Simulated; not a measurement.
# O4Zr2, PBE0: a self-consistent calculation at fixed positions

Program: an electronic-structure code (development build), plane waves with its own PAW datasets. The cell is strained, with displaced atoms. It was generated, and needn't be a real material.

## Input

Lengths are in Å, energies in eV and positions fractional. Keys for the starting density, mixing and convergence are left out.

```yaml
crystal:
  lattice:
    - [3.57132592, 0.00605209, 0.00134144]
    - [0.00605209, 3.5689519, -0.01569093]
    - [0.00193535, -0.02263808, 5.25762383]
  atoms:
    - { symbol: O, position: [0.02557021, 0.50553374, 0.02740543] }
    - { symbol: O, position: [0.01388209, 0.50606739, 0.55797104] }
    - { symbol: O, position: [0.52579157, 0.03079979, 0.45361159] }
    - { symbol: O, position: [0.52711782, 0.00572008, 0.95874445] }
    - { symbol: Zr, position: [0.00591607, 0.02408503, 0.01989625] }
    - { symbol: Zr, position: [0.49659711, 0.4959881, 0.48173427] }
kpoints:
  mp_grid: { grid: [4, 4, 2], shift: [0, 0, 0] }
magnetization:
  spin_polarized: false
scf:
  occupations: { method: cold, width: 0.2558 }
hamiltonian:
  pseudopotentials: { kind: paw }
  xc: pbe0
basis:
  ecutwfc: 420
```

## Result

The hybrid ran on the mesh above. Its free energy and density were then corrected to a 5×5×4 mesh, by adding the change that a PBE run showed between the two meshes.

- Free energy: -10640.9177 eV per cell, -1773.4863 eV per atom (its zero depends on the PAW datasets)
- Valence electrons: 48
- k-points at the start of the run: 20
- Spin: not polarised

Electrons near each atom are the smooth valence density's integral over a sphere (radii in Å: O 0.95, Zr 1.40). The spheres may overlap, only waves up to 11 Å⁻¹ are summed, and the values aren't ionic charges.

| Atom | Electrons |
|---|---|
| O 1 | 6.12 |
| O 2 | 6.04 |
| O 3 | 6.14 |
| O 4 | 6.07 |
| Zr 5 | 12.17 |
| Zr 6 | 12.14 |

Long-wave Fourier components of the smooth valence density, as its integral over the cell times exp(-iG·r), in electrons:

| h k l | d, Å | Re | Im |
|---|---|---|---|
| 0 0 1 | 5.258 | 0.35 | -1.29 |
| 1 0 0 | 3.571 | 0.05 | 0.02 |
| 0 1 0 | 3.569 | -0.19 | -2.03 |
| 0 1 -1 | 2.965 | 11.8 | 0.95 |
| 1 0 1 | 2.955 | 11.7 | 0.54 |
| 1 0 -1 | 2.953 | 11.7 | -1.29 |
| 0 1 1 | 2.941 | 10.9 | -1.05 |
| 0 0 2 | 2.629 | 24.6 | 0.06 |
| 1 1 0 | 2.529 | -6.43 | 2.90 |
| 1 -1 0 | 2.520 | -6.75 | 1.66 |
| 1 1 -1 | 2.284 | -0.47 | 0.39 |
| 1 -1 1 | 2.279 | -0.29 | -0.17 |
| 1 1 1 | 2.274 | -0.36 | -2.73 |
| 1 -1 -1 | 2.267 | -0.10 | 2.85 |

This state isn't known to be the ground state.
